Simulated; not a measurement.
# Si, PBE: a self-consistent calculation at fixed positions

Program: an electronic-structure code (development build), plane waves with its own PAW datasets. The system is an isolated atom, molecule or cluster in a periodic box.

## Input

Lengths are in Å, energies in eV and positions fractional. Keys for the starting density, mixing and convergence are left out.

```yaml
crystal:
  lattice:
    - [7.399537, 0.0, 0.0]
    - [0.0, 6.544372, 0.0]
    - [0.0, 0.0, 8.197612]
  atoms:
    - { symbol: Si, position: [0.91968, 0.097361, 0.798497] }
kpoints:
  mp_grid: { grid: [1, 1, 1], shift: [0.0, 0.0, 0.0] }
magnetization:
  spin_polarized: false
scf:
  occupations: { method: fermi_dirac }
  lower_state_search: "off"
hamiltonian:
  pseudopotentials: { kind: paw }
  xc: pbe
basis:
  ecutwfc: 420
```

## Result

- Free energy: -630.7176 eV per cell, -630.7176 eV per atom (its zero depends on the PAW datasets)
- Energy extrapolated to zero smearing: -630.5277 eV per cell
- Valence electrons: 4
- k-points at the start of the run: 1
- Spin: not polarised

Electrons near each atom are the smooth valence density's integral over a sphere (radii in Å: Si 1.40). The spheres may overlap, only waves up to 11 Å⁻¹ are summed, and the values aren't ionic charges.

| Atom | Electrons |
|---|---|
| Si 1 | 2.55 |

Long-wave Fourier components of the smooth valence density, as its integral over the cell times exp(-iG·r), in electrons:

| h k l | d, Å | Re | Im |
|---|---|---|---|
| 0 0 1 | 8.198 | 0.98 | 3.11 |
| 1 0 0 | 7.399 | 2.74 | 1.52 |
| 0 1 0 | 6.544 | 2.44 | -1.71 |
| 1 0 1 | 5.493 | -0.51 | 2.53 |
| 1 0 -1 | 5.493 | 1.86 | -1.78 |
| 0 1 1 | 5.114 | 1.94 | 1.49 |
| 0 1 -1 | 5.114 | -0.74 | -2.34 |
| 1 1 0 | 4.902 | 2.34 | -0.25 |
| 1 -1 0 | 4.902 | 1.03 | 2.12 |
| 1 1 1 | 4.207 | 0.78 | 1.78 |
| 1 1 -1 | 4.207 | 0.38 | -1.91 |
| 1 -1 1 | 4.207 | -1.41 | 1.34 |
| 1 -1 -1 | 4.207 | 1.92 | -0.29 |
| 0 0 2 | 4.099 | -1.49 | 1.04 |

This state isn't known to be the ground state.
